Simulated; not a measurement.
# Tl2S4Al2, a composed functional: a self-consistent calculation at fixed positions

Program: an electronic-structure code (development build), plane waves with its own PAW datasets. The cell is a known structure type with other elements put in, then strained and with its atoms displaced. It was generated, and needn't be a real material.

## Input

Lengths are in Å, energies in eV and positions fractional. Keys for the starting density, mixing and convergence are left out.

```yaml
crystal:
  lattice:
    - [0.012707, 0.006426, 6.075504]
    - [4.009705, -3.910441, 3.041789]
    - [3.947387, 3.860831, -3.025453]
  atoms:
    - { symbol: Tl, position: [0.212691, 0.985205, 0.956625] }
    - { symbol: Tl, position: [0.774448, 0.964446, 0.977808] }
    - { symbol: S, position: [0.678045, 0.479008, 0.831355] }
    - { symbol: S, position: [0.226214, 0.146973, 0.503966] }
    - { symbol: S, position: [0.394508, 0.483685, 0.171727] }
    - { symbol: S, position: [0.843814, 0.836689, 0.524242] }
    - { symbol: Al, position: [0.724113, 0.478878, 0.47417] }
    - { symbol: Al, position: [0.255294, 0.463007, 0.493726] }
kpoints:
  mp_grid: { grid: [3, 2, 2], shift: [0, 0, 0] }
magnetization:
  spin_polarized: false
scf:
  occupations: { method: cold, width: 0.1165 }
hamiltonian:
  pseudopotentials: { kind: paw }
  xc:
    exchange: pbe
    correlation: pbe
    exx: { coeff: 0.49, omega: 0.138 }
basis:
  ecutwfc: 420
```

## Result

The hybrid ran on the mesh above. Its free energy and density were then corrected to a 4×3×3 mesh, by adding the change that a PBE run showed between the two meshes.

- Free energy: -27596.3468 eV per cell, -3449.5434 eV per atom (its zero depends on the PAW datasets)
- Valence electrons: 56
- k-points at the start of the run: 8
- Spin: not polarised

Electrons near each atom are the smooth valence density's integral over a sphere (radii in Å: Tl 1.40, S 1.32, Al 1.40). The spheres may overlap, only waves up to 11 Å⁻¹ are summed, and the values aren't ionic charges.

| Atom | Electrons |
|---|---|
| Tl 1 | 11.22 |
| Tl 2 | 11.21 |
| S 3 | 5.32 |
| S 4 | 5.39 |
| S 5 | 5.49 |
| S 6 | 5.26 |
| Al 7 | 2.33 |
| Al 8 | 2.12 |

Long-wave Fourier components of the smooth valence density, as its integral over the cell times exp(-iG·r), in electrons:

| h k l | d, Å | Re | Im |
|---|---|---|---|
| 0 1 0 | 5.597 | 13.2 | 1.83 |
| 0 0 1 | 5.527 | 12.1 | 4.70 |
| 1 1 0 | 4.838 | 3.31 | 0.76 |
| 1 0 -1 | 4.819 | 3.21 | -0.84 |
| 1 0 0 | 4.793 | 1.14 | 0.69 |
| 1 1 -1 | 4.783 | 3.53 | -0.11 |
| 0 1 1 | 3.978 | 10.2 | 6.52 |
| 0 1 -1 | 3.889 | 11.8 | -1.56 |
| 1 2 0 | 3.075 | -8.34 | 1.03 |
| 1 -1 -1 | 3.068 | -4.93 | 0.92 |
| 1 1 1 | 3.054 | 10.5 | -0.45 |
| 1 0 -2 | 3.042 | 7.58 | -1.54 |
| 1 -1 0 | 3.040 | 12.2 | -3.04 |
| 1 2 -1 | 3.040 | 7.27 | -0.31 |

This state isn't known to be the ground state.
